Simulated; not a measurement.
# H2Li2Tm4, PBE: a self-consistent calculation at fixed positions

Program: an electronic-structure code (development build), plane waves with its own PAW datasets. The cell is a known structure type with other elements put in, at an estimated volume. It was generated, and needn't be a real material.

## Input

Lengths are in Å, energies in eV and positions fractional. Keys for the starting density, mixing and convergence are left out.

```yaml
crystal:
  lattice:
    - [3.92222369, 0.0, 0.0]
    - [1.96111184, -8.01748614, 0.0]
    - [0.0, 0.0, -4.96045937]
  atoms:
    - { symbol: H, position: [0.0, 0.0, 0.0] }
    - { symbol: H, position: [0.0, 0.0, 0.5] }
    - { symbol: Li, position: [0.325, 0.35, 0.75] }
    - { symbol: Li, position: [0.675, 0.65, 0.25] }
    - { symbol: Tm, position: [0.706, 0.588, 0.75] }
    - { symbol: Tm, position: [0.294, 0.412, 0.25] }
    - { symbol: Tm, position: [0.925, 0.15, 0.75] }
    - { symbol: Tm, position: [0.075, 0.85, 0.25] }
kpoints:
  mp_grid: { grid: [5, 3, 4], shift: [0.0, 0.5, 0.5] }
magnetization:
  spin_polarized: true
scf:
  occupations: { method: fermi_dirac, width: 0.1355 }
hamiltonian:
  pseudopotentials: { kind: paw }
  xc: pbe
basis:
  ecutwfc: 420
```

## Result

- Free energy: -52081.0945 eV per cell, -6510.1368 eV per atom (its zero depends on the PAW datasets)
- Energy extrapolated to zero smearing: -52080.2867 eV per cell
- Valence electrons: 100
- k-points at the start of the run: 16
- Spin: collinear
- Total spin moment of the cell: about 4.6 μB

Electrons near each atom are the smooth valence density's integral over a sphere (radii in Å: H 0.66, Li 1.40, Tm 1.40). The spheres may overlap, only waves up to 11 Å⁻¹ are summed, and the values aren't ionic charges. The spin moments are the program's own, from other spheres that don't overlap.

| Atom | Electrons | Spin moment, μB |
|---|---|---|
| H 1 | 0.86 | 0.00 |
| H 2 | 0.86 | 0.00 |
| Li 3 | 3.31 | -0.05 |
| Li 4 | 3.31 | -0.05 |
| Tm 5 | 20.97 | 1.21 |
| Tm 6 | 20.97 | 1.21 |
| Tm 7 | 21.15 | 1.30 |
| Tm 8 | 21.15 | 1.30 |

Long-wave Fourier components of the smooth valence density, as its integral over the cell times exp(-iG·r), in electrons:

| h k l | d, Å | Re | Im |
|---|---|---|---|
| 0 1 0 | 8.018 | -12.6 | 0.00 |
| 0 1 1 | 4.218 | 14.2 | 0.00 |
| 0 1 -1 | 4.218 | -14.2 | 0.00 |
| 0 2 0 | 4.009 | 5.67 | 0.00 |
| 1 0 0 | 3.810 | 21.8 | 0.00 |
| 1 1 0 | 3.810 | 21.8 | 0.00 |
| 1 2 0 | 3.162 | 34.3 | 0.00 |
| 1 -1 0 | 3.162 | 34.3 | 0.00 |
| 0 2 1 | 3.118 | 55.6 | 0.00 |
| 0 2 -1 | 3.118 | -55.6 | 0.00 |
| 1 0 1 | 3.022 | -41.5 | 0.00 |
| 1 0 -1 | 3.022 | 41.5 | 0.00 |
| 1 1 1 | 3.022 | 41.5 | 0.00 |
| 1 1 -1 | 3.022 | -41.5 | 0.00 |

This state isn't known to be the ground state. An open f shell has many self-consistent states, and a run often ends in a higher one.
